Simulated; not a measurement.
# Cd4As6Br2, r2SCAN: a self-consistent calculation at fixed positions

Program: an electronic-structure code (development build), plane waves with its own PAW datasets. The cell is disordered. It was generated, and needn't be a real material.

## Input

Lengths are in Å, energies in eV and positions fractional. Keys for the starting density, mixing and convergence are left out.

```yaml
crystal:
  lattice:
    - [7.794793, 1.384398, 0.581022]
    - [1.153633, 6.848803, 0.35526]
    - [0.50058, 0.28136, 6.180559]
  atoms:
    - { symbol: Cd, position: [0.168032, 0.176381, 0.558708] }
    - { symbol: Cd, position: [0.743251, 0.371822, 0.494443] }
    - { symbol: Cd, position: [0.043055, 0.505218, 0.148304] }
    - { symbol: Cd, position: [0.916754, 0.877027, 0.515171] }
    - { symbol: As, position: [0.005909, 0.939429, 0.951437] }
    - { symbol: As, position: [0.43935, 0.301095, 0.209435] }
    - { symbol: As, position: [0.291498, 0.569842, 0.567041] }
    - { symbol: As, position: [0.500024, 0.151819, 0.775786] }
    - { symbol: As, position: [0.512696, 0.730613, 0.77556] }
    - { symbol: As, position: [0.768202, 0.355282, 0.984686] }
    - { symbol: Br, position: [0.293704, 0.866691, 0.200934] }
    - { symbol: Br, position: [0.658412, 0.798445, 0.255066] }
kpoints:
  mp_grid: { grid: [3, 3, 3], shift: [0.0, 0.5, 0.5] }
magnetization:
  spin_polarized: false
scf:
  occupations: { method: fermi_dirac }
  lower_state_search: "off"
hamiltonian:
  pseudopotentials: { kind: paw }
  xc: r2scan
basis:
  ecutwfc: 500
```

## Result

- Free energy: -67841.3894 eV per cell, -5653.4491 eV per atom (its zero depends on the PAW datasets)
- Energy extrapolated to zero smearing: -67841.2772 eV per cell
- Valence electrons: 184
- k-points at the start of the run: 14
- Spin: not polarised

Electrons near each atom are the smooth valence density's integral over a sphere (radii in Å: Cd 1.40, As 1.40, Br 1.40). The spheres may overlap, only waves up to 11 Å⁻¹ are summed, and the values aren't ionic charges.

| Atom | Electrons |
|---|---|
| Cd 1 | 18.55 |
| Cd 2 | 18.56 |
| Cd 3 | 18.55 |
| Cd 4 | 18.53 |
| As 5 | 13.66 |
| As 6 | 13.66 |
| As 7 | 13.65 |
| As 8 | 13.64 |
| As 9 | 13.60 |
| As 10 | 13.69 |
| Br 11 | 6.02 |
| Br 12 | 6.04 |

Long-wave Fourier components of the smooth valence density, as the integral over the cell of the density times exp(-iG·r), in electrons:

| h k l | d, Å | Re | Im |
|---|---|---|---|
| 1 0 0 | 7.405 | 8.54 | 1.79 |
| 0 1 0 | 6.533 | -10.0 | -16.6 |
| 0 0 1 | 6.117 | -18.5 | 6.35 |
| 1 1 0 | 5.961 | 11.5 | 5.91 |
| 1 0 1 | 5.054 | -3.30 | -9.25 |
| 1 1 1 | 4.657 | 6.39 | 12.6 |
| 0 1 1 | 4.602 | -6.51 | 23.3 |
| 1 0 -1 | 4.438 | -2.19 | 21.2 |
| 0 1 -1 | 4.339 | 1.32 | -17.4 |
| 1 -1 0 | 4.256 | 5.58 | -15.9 |
| 1 1 -1 | 3.964 | -16.6 | -13.2 |
| 2 1 0 | 3.798 | 15.2 | 25.4 |
| 2 0 0 | 3.702 | 13.7 | 2.82 |
| 1 -1 1 | 3.557 | -32.9 | 3.08 |

This state isn't known to be the ground state.
